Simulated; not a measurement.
# NiAl15N16, PBE: a self-consistent calculation at fixed positions

Program: an electronic-structure code (development build), plane waves with its own PAW datasets. The cell is a crystal's, with a point defect. It was generated, and needn't be a real material.

## Input

Lengths are in Å, energies in eV and positions fractional. Keys for the starting density, mixing and convergence are left out.

```yaml
crystal:
  lattice:
    - [-4.42336761, 4.42336761, 4.42336761]
    - [4.42336761, -4.42336761, 4.42336761]
    - [4.42336761, 4.42336761, -4.42336761]
  atoms:
    - { symbol: Ni, position: [0.0, 0.0, 0.0], spin: 3.0 }
    - { symbol: Al, position: [0.0, 0.25, 0.75] }
    - { symbol: Al, position: [0.0, 0.5, 0.5] }
    - { symbol: Al, position: [0.0, 0.75, 0.25] }
    - { symbol: Al, position: [0.25, 0.0, 0.75] }
    - { symbol: Al, position: [0.25, 0.25, 0.5] }
    - { symbol: Al, position: [0.25, 0.5, 0.25] }
    - { symbol: Al, position: [0.25, 0.75, 0.0] }
    - { symbol: Al, position: [0.5, 0.0, 0.5] }
    - { symbol: Al, position: [0.5, 0.25, 0.25] }
    - { symbol: Al, position: [0.5, 0.5, 0.0] }
    - { symbol: Al, position: [0.5, 0.75, 0.75] }
    - { symbol: Al, position: [0.75, 0.0, 0.25] }
    - { symbol: Al, position: [0.75, 0.25, 0.0] }
    - { symbol: Al, position: [0.75, 0.5, 0.75] }
    - { symbol: Al, position: [0.75, 0.75, 0.5] }
    - { symbol: "N", position: [0.26116746, 0.26116746, 0.26116746] }
    - { symbol: "N", position: [0.25, 0.5, 0.0] }
    - { symbol: "N", position: [0.25, 0.75, 0.75] }
    - { symbol: "N", position: [0.25, 0.0, 0.5] }
    - { symbol: "N", position: [0.5, 0.25, 0.0] }
    - { symbol: "N", position: [0.5, 0.5, 0.75] }
    - { symbol: "N", position: [0.5, 0.75, 0.5] }
    - { symbol: "N", position: [0.5, 0.0, 0.25] }
    - { symbol: "N", position: [0.75, 0.25, 0.75] }
    - { symbol: "N", position: [0.75, 0.5, 0.5] }
    - { symbol: "N", position: [0.75, 0.75, 0.25] }
    - { symbol: "N", position: [0.73883254, 0.0, 0.0] }
    - { symbol: "N", position: [0.0, 0.25, 0.5] }
    - { symbol: "N", position: [0.0, 0.5, 0.25] }
    - { symbol: "N", position: [0.0, 0.73883254, 0.0] }
    - { symbol: "N", position: [0.0, 0.0, 0.73883254] }
kpoints:
  mp_grid: { grid: [3, 3, 3], shift: [0.5, 0.5, 0.5] }
magnetization:
  spin_polarized: true
scf:
  occupations: { method: fermi_dirac, width: 0.0829 }
hamiltonian:
  pseudopotentials: { kind: paw }
  xc: pbe
basis:
  ecutwfc: 420
```

## Result

- Free energy: -20084.5366 eV per cell, -627.6418 eV per atom (its zero depends on the PAW datasets)
- Energy extrapolated to zero smearing: -20084.5343 eV per cell
- Valence electrons: 143
- k-points at the start of the run: 4
- Spin: collinear
- Total spin moment of the cell: about 3.0 μB

Electrons near each atom are the smooth valence density's integral over a sphere (radii in Å: Ni 1.38, Al 1.40, N 1.02). The spheres may overlap, only waves up to 11 Å⁻¹ are summed, and the values aren't ionic charges. The spin moments are the program's own, from other spheres that don't overlap.

| Atom | Electrons | Spin moment, μB |
|---|---|---|
| Ni 1 | 17.84 | 1.55 |
| Al 2 | 3.33 | 0.00 |
| Al 3 | 3.27 | 0.00 |
| Al 4 | 3.33 | 0.00 |
| Al 5 | 3.33 | 0.00 |
| Al 6 | 3.33 | 0.00 |
| Al 7 | 3.33 | 0.00 |
| Al 8 | 3.33 | 0.00 |
| Al 9 | 3.27 | 0.00 |
| Al 10 | 3.33 | 0.00 |
| Al 11 | 3.27 | 0.00 |
| Al 12 | 3.33 | 0.00 |
| Al 13 | 3.33 | 0.00 |
| Al 14 | 3.33 | 0.00 |
| Al 15 | 3.33 | 0.00 |
| Al 16 | 3.33 | 0.00 |
| N 17 | 5.07 | 0.19 |
| N 18 | 5.13 | 0.01 |
| N 19 | 5.13 | 0.01 |
| N 20 | 5.13 | 0.01 |
| N 21 | 5.13 | 0.01 |
| N 22 | 5.13 | 0.01 |
| N 23 | 5.13 | 0.01 |
| N 24 | 5.13 | 0.01 |
| N 25 | 5.13 | 0.01 |
| N 26 | 5.13 | 0.01 |
| N 27 | 5.13 | 0.01 |
| N 28 | 5.07 | 0.19 |
| N 29 | 5.13 | 0.01 |
| N 30 | 5.13 | 0.01 |
| N 31 | 5.07 | 0.19 |
| N 32 | 5.07 | 0.19 |

Long-wave Fourier components of the smooth valence density, as its integral over the cell times exp(-iG·r), in electrons:

| h k l | d, Å | Re | Im |
|---|---|---|---|
| 0 0 1 | 6.256 | 13.9 | 0.00 |
| 0 1 0 | 6.256 | 13.9 | 0.00 |
| 0 1 -1 | 6.256 | 13.9 | 0.00 |
| 1 0 0 | 6.256 | 13.9 | 0.00 |
| 1 0 -1 | 6.256 | 13.9 | 0.00 |
| 1 -1 0 | 6.256 | 13.9 | 0.00 |
| 1 1 -1 | 4.423 | 12.9 | 0.00 |
| 1 -1 1 | 4.423 | 12.9 | 0.00 |
| 1 -1 -1 | 4.423 | 12.9 | 0.00 |
| 0 2 -1 | 3.612 | 13.1 | -0.48 |
| 1 1 0 | 3.612 | 13.1 | 0.48 |
| 1 1 -2 | 3.612 | 13.1 | 0.48 |
| 2 0 -1 | 3.612 | 13.1 | -0.48 |
| 2 -1 0 | 3.612 | 13.1 | -0.48 |

This state isn't known to be the ground state.
